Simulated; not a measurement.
# F8Te3, a composed functional: a self-consistent calculation at fixed positions

Program: an electronic-structure code (development build), plane waves with its own PAW datasets. The cell is a crystal's, with a point defect. It was generated, and needn't be a real material.

## Input

Lengths are in Å, energies in eV and positions fractional. Keys for the starting density, mixing and convergence are left out.

```yaml
crystal:
  lattice:
    - [5.625515, 0.003402, 0.070039]
    - [0.002998, 4.806676, 0.009262]
    - [0.10399, 0.015602, 8.148093]
  atoms:
    - { symbol: F, position: [0.249291, 0.174971, 0.846237] }
    - { symbol: F, position: [0.771024, 0.843528, 0.357606] }
    - { symbol: F, position: [0.744915, 0.143899, 0.839294] }
    - { symbol: F, position: [0.224047, 0.826857, 0.349403] }
    - { symbol: F, position: [0.486438, 0.650689, 0.962396] }
    - { symbol: F, position: [0.479196, 0.392259, 0.472139] }
    - { symbol: F, position: [0.98268, 0.759675, 0.669021] }
    - { symbol: F, position: [0.995532, 0.260497, 0.16826] }
    - { symbol: Te, position: [0.492193, 0.278415, 0.012704] }
    - { symbol: Te, position: [0.474568, 0.761269, 0.487057] }
    - { symbol: Te, position: [0.0133, 0.896478, 0.868372] }
kpoints:
  mp_grid: { grid: [3, 4, 3], shift: [0.0, 0.0, 0.5] }
magnetization:
  spin_polarized: false
scf:
  occupations: { method: fermi_dirac, width: 0.0388 }
  lower_state_search: "off"
hamiltonian:
  pseudopotentials: { kind: paw }
  xc: { exchange: r2scan, correlation: pbe }
basis:
  ecutwfc: 500
```

## Result

- Free energy: -27447.9092 eV per cell, -2495.2645 eV per atom (its zero depends on the PAW datasets)
- Energy extrapolated to zero smearing: -27447.8941 eV per cell
- Valence electrons: 104
- k-points at the start of the run: 19
- Spin: not polarised

Electrons near each atom are the smooth valence density's integral over a sphere (radii in Å: F 0.96, Te 1.40). The spheres may overlap, only waves up to 11 Å⁻¹ are summed, and the values aren't ionic charges.

| Atom | Electrons |
|---|---|
| F 1 | 6.86 |
| F 2 | 6.68 |
| F 3 | 6.82 |
| F 4 | 6.75 |
| F 5 | 6.80 |
| F 6 | 6.83 |
| F 7 | 6.86 |
| F 8 | 6.62 |
| Te 9 | 14.35 |
| Te 10 | 14.64 |
| Te 11 | 14.79 |

Long-wave Fourier components of the smooth valence density, as its integral over the cell times exp(-iG·r), in electrons:

| h k l | d, Å | Re | Im |
|---|---|---|---|
| 0 0 1 | 8.146 | 9.19 | 8.90 |
| 1 0 0 | 5.624 | -10.7 | -4.23 |
| 0 1 0 | 4.807 | 13.1 | 8.77 |
| 1 0 1 | 4.684 | 6.79 | 8.63 |
| 1 0 -1 | 4.575 | 6.99 | -8.20 |
| 0 1 1 | 4.147 | 2.80 | -19.4 |
| 0 1 -1 | 4.133 | 4.87 | -35.3 |
| 0 0 2 | 4.073 | 17.9 | 28.5 |
| 1 1 0 | 3.656 | 19.1 | 8.65 |
| 1 -1 0 | 3.652 | 17.3 | -5.18 |
| 1 1 1 | 3.360 | -6.85 | 13.7 |
| 1 -1 1 | 3.349 | 18.4 | -3.54 |
| 1 0 2 | 3.339 | -35.0 | -6.11 |
| 1 -1 -1 | 3.316 | -4.87 | -16.4 |

This state isn't known to be the ground state.
